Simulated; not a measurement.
# ScH2, a composed functional: a self-consistent calculation at fixed positions

Program: an electronic-structure code (development build), plane waves with its own PAW datasets. The cell is disordered. It was generated, and needn't be a real material.

## Input

Lengths are in Å, energies in eV and positions fractional. Keys for the starting density, mixing and convergence are left out.

```yaml
crystal:
  lattice:
    - [2.926812, 0.121598, 0.153254]
    - [0.615403, 3.080455, -0.047579]
    - [-0.215971, 0.166069, 3.304966]
  atoms:
    - { symbol: Sc, position: [0.867799, 0.279778, 0.827338] }
    - { symbol: H, position: [0.187331, 0.637326, 0.233896] }
    - { symbol: H, position: [0.419828, 0.272484, 0.323191] }
kpoints:
  mp_grid: { grid: [6, 6, 5], shift: [0.0, 0.0, 0.0] }
magnetization:
  spin_polarized: false
scf:
  occupations: { method: fermi_dirac }
  lower_state_search: "off"
hamiltonian:
  pseudopotentials: { kind: paw }
  xc: { exchange: rpbe, correlation: lyp }
basis:
  ecutwfc: 420
```

## Result

- Free energy: -2172.2473 eV per cell, -724.0824 eV per atom (its zero depends on the PAW datasets)
- Energy extrapolated to zero smearing: -2172.2157 eV per cell
- Valence electrons: 13
- k-points at the start of the run: 92
- Spin: not polarised

Electrons near each atom are the smooth valence density's integral over a sphere (radii in Å: Sc 1.40, H 0.66). The spheres may overlap, only waves up to 11 Å⁻¹ are summed, and the values aren't ionic charges.

| Atom | Electrons |
|---|---|
| Sc 1 | 9.64 |
| H 2 | 0.64 |
| H 3 | 0.69 |

Long-wave Fourier components of the smooth valence density, as its integral over the cell times exp(-iG·r), in electrons:

| h k l | d, Å | Re | Im |
|---|---|---|---|
| 0 0 1 | 3.315 | 3.02 | 4.69 |
| 0 1 0 | 3.053 | -1.69 | -6.50 |
| 1 0 0 | 2.851 | 3.74 | 3.53 |
| 1 1 0 | 2.382 | 3.09 | -2.96 |
| 0 1 1 | 2.273 | 3.72 | -2.34 |
| 0 1 -1 | 2.219 | -4.51 | -1.41 |
| 1 0 -1 | 2.179 | 5.35 | -1.33 |
| 1 0 1 | 2.144 | -1.85 | 4.47 |
| 1 1 1 | 1.940 | 4.73 | 0.46 |
| 1 1 -1 | 1.929 | -2.33 | -3.63 |
| 1 -1 0 | 1.875 | -3.37 | 1.70 |
| 0 0 2 | 1.657 | -2.23 | 2.76 |
| 1 -1 -1 | 1.650 | 0.23 | 2.98 |
| 1 -1 1 | 1.614 | -2.70 | -1.23 |

This state isn't known to be the ground state.
